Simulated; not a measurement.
# As2Hg2Mn2, a composed functional: a self-consistent calculation at fixed positions

Program: an electronic-structure code (development build), plane waves with its own PAW datasets. The cell is a known structure type with other elements put in, at an estimated volume. It was generated, and needn't be a real material.

## Input

Lengths are in Å, energies in eV and positions fractional. Keys for the starting density, mixing and convergence are left out.

```yaml
crystal:
  lattice:
    - [2.02983324, 3.51577253, 0.0]
    - [-2.02983324, 3.51577253, 0.0]
    - [0.0, 0.0, 8.9878439]
  atoms:
    - { symbol: As, position: [0.3333, 0.3334, 0.25] }
    - { symbol: As, position: [0.6666, 0.6667, 0.75] }
    - { symbol: Hg, position: [0.3333, 0.3334, 0.75] }
    - { symbol: Hg, position: [0.6666, 0.6667, 0.25] }
    - { symbol: Mn, position: [0.0, 0.0, 0.0], spin: 4.5 }
    - { symbol: Mn, position: [0.0, 0.0, 0.5], spin: 4.5 }
kpoints:
  mp_grid: { grid: [3, 3, 1], shift: [0, 0, 0] }
magnetization:
  spin_polarized: true
scf:
  occupations: { method: fermi_dirac }
  lower_state_search: full
hamiltonian:
  pseudopotentials: { kind: paw }
  xc:
    exchange: pbe
    correlation: pbe
    exx: { coeff: 0.388, omega: 0.22 }
basis:
  ecutwfc: 420
```

## Result

The hybrid ran on the mesh above. Its free energy and density were then corrected to a 5×5×2 mesh, by adding the change that a PBE run showed between the two meshes.

- Free energy: -45145.3866 eV per cell, -7524.2311 eV per atom (its zero depends on the PAW datasets)
- Valence electrons: 100
- Spin: collinear
- Total spin moment of the cell: about 0.0 μB

Electrons near each atom are the smooth valence density's integral over a sphere (radii in Å: As 1.40, Hg 1.40, Mn 1.40). The spheres may overlap, only waves up to 11 Å⁻¹ are summed, and the values aren't ionic charges. The spin moments are the program's own, from other spheres that don't overlap.

| Atom | Electrons | Spin moment, μB |
|---|---|---|
| As 1 | 14.59 | 0.00 |
| As 2 | 14.59 | 0.00 |
| Hg 3 | 19.10 | 0.00 |
| Hg 4 | 19.10 | 0.00 |
| Mn 5 | 13.60 | -5.07 |
| Mn 6 | 13.60 | 5.07 |

Long-wave Fourier components of the smooth valence density, as its integral over the cell times exp(-iG·r), in electrons:

| h k l | d, Å | Re | Im |
|---|---|---|---|
| 0 0 2 | 4.494 | -31.9 | 0.00 |
| 0 1 0 | 3.516 | -2.89 | 0.01 |
| 1 0 0 | 3.516 | -2.89 | -0.01 |
| 1 1 0 | 3.516 | -2.88 | 0.00 |
| 0 1 1 | 3.274 | 4.70 | 0.00 |
| 0 1 -1 | 3.274 | -4.70 | 0.00 |
| 1 0 1 | 3.274 | 4.70 | 0.00 |
| 1 0 -1 | 3.274 | -4.70 | 0.00 |
| 1 1 1 | 3.274 | -4.71 | 0.00 |
| 1 1 -1 | 3.274 | 4.71 | 0.00 |
| 0 1 2 | 2.769 | 40.7 | -0.01 |
| 0 1 -2 | 2.769 | 40.7 | -0.01 |
| 1 0 2 | 2.769 | 40.7 | 0.01 |
| 1 0 -2 | 2.769 | 40.7 | 0.01 |

This state isn't known to be the ground state.
